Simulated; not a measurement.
# Ba3HgBi3Li4, LDA: a self-consistent calculation at fixed positions

Program: an electronic-structure code (development build), plane waves with its own PAW datasets. The cell is a crystal's, with a point defect. It was generated, and needn't be a real material.

## Input

Lengths are in Å, energies in eV and positions fractional. Keys for the starting density, mixing and convergence are left out.

```yaml
crystal:
  lattice:
    - [0.025045, 7.216238, -0.047398]
    - [4.702652, 0.016421, 0.070411]
    - [2.246758, 3.668009, -8.101935]
  atoms:
    - { symbol: Ba, position: [0.998494, 0.010403, 0.00937] }
    - { symbol: Ba, position: [0.655308, 0.134895, 0.716776] }
    - { symbol: Ba, position: [0.351905, 0.80828, 0.259269] }
    - { symbol: Hg, position: [0.650385, 0.481033, 0.994216] }
    - { symbol: Bi, position: [0.325106, 0.444872, 0.016691] }
    - { symbol: Bi, position: [0.225981, 0.23086, 0.583519] }
    - { symbol: Bi, position: [0.799301, 0.7827, 0.428533] }
    - { symbol: Li, position: [0.607535, 0.308418, 0.329525] }
    - { symbol: Li, position: [0.015279, 0.319322, 0.361079] }
    - { symbol: Li, position: [0.359317, 0.608295, 0.654051] }
    - { symbol: Li, position: [0.002811, 0.696179, 0.633324] }
kpoints:
  mp_grid: { grid: [3, 4, 3], shift: [0.5, 0.5, 0.5] }
magnetization:
  spin_polarized: false
scf:
  occupations: { method: fermi_dirac }
  lower_state_search: "off"
hamiltonian:
  pseudopotentials: { kind: paw }
  xc: lda
basis:
  ecutwfc: 420
```

## Result

- Free energy: -67930.3729 eV per cell, -6175.4884 eV per atom (its zero depends on the PAW datasets)
- Energy extrapolated to zero smearing: -67930.3099 eV per cell
- Valence electrons: 107
- k-points at the start of the run: 18
- Spin: not polarised

Electrons near each atom are the smooth valence density's integral over a sphere (radii in Å: Ba 1.40, Hg 1.40, Bi 1.40, Li 1.40). The spheres may overlap, only waves up to 11 Å⁻¹ are summed, and the values aren't ionic charges.

| Atom | Electrons |
|---|---|
| Ba 1 | 7.42 |
| Ba 2 | 7.45 |
| Ba 3 | 7.48 |
| Hg 4 | 19.02 |
| Bi 5 | 13.41 |
| Bi 6 | 13.13 |
| Bi 7 | 13.10 |
| Li 8 | 2.70 |
| Li 9 | 2.82 |
| Li 10 | 2.91 |
| Li 11 | 2.81 |

Long-wave Fourier components of the smooth valence density, as its integral over the cell times exp(-iG·r), in electrons:

| h k l | d, Å | Re | Im |
|---|---|---|---|
| 0 0 1 | 8.110 | 7.78 | -0.70 |
| 1 0 1 | 6.625 | -13.7 | 2.49 |
| 1 0 0 | 6.561 | -10.1 | 2.13 |
| 0 1 0 | 4.551 | -15.2 | -5.78 |
| 0 1 1 | 4.480 | -8.55 | -4.60 |
| 1 0 2 | 4.354 | -18.9 | 6.18 |
| 1 0 -1 | 4.300 | -15.0 | 3.12 |
| 0 0 2 | 4.055 | 29.7 | -4.33 |
| 1 1 1 | 3.952 | 25.2 | -7.48 |
| 1 -1 0 | 3.926 | 28.0 | -4.48 |
| 2 0 1 | 3.608 | 17.3 | -9.66 |
| 0 1 -1 | 3.600 | -30.2 | -5.56 |
| 1 -1 1 | 3.578 | 4.68 | -5.02 |
| 1 1 0 | 3.578 | 3.52 | 2.94 |

This state isn't known to be the ground state.
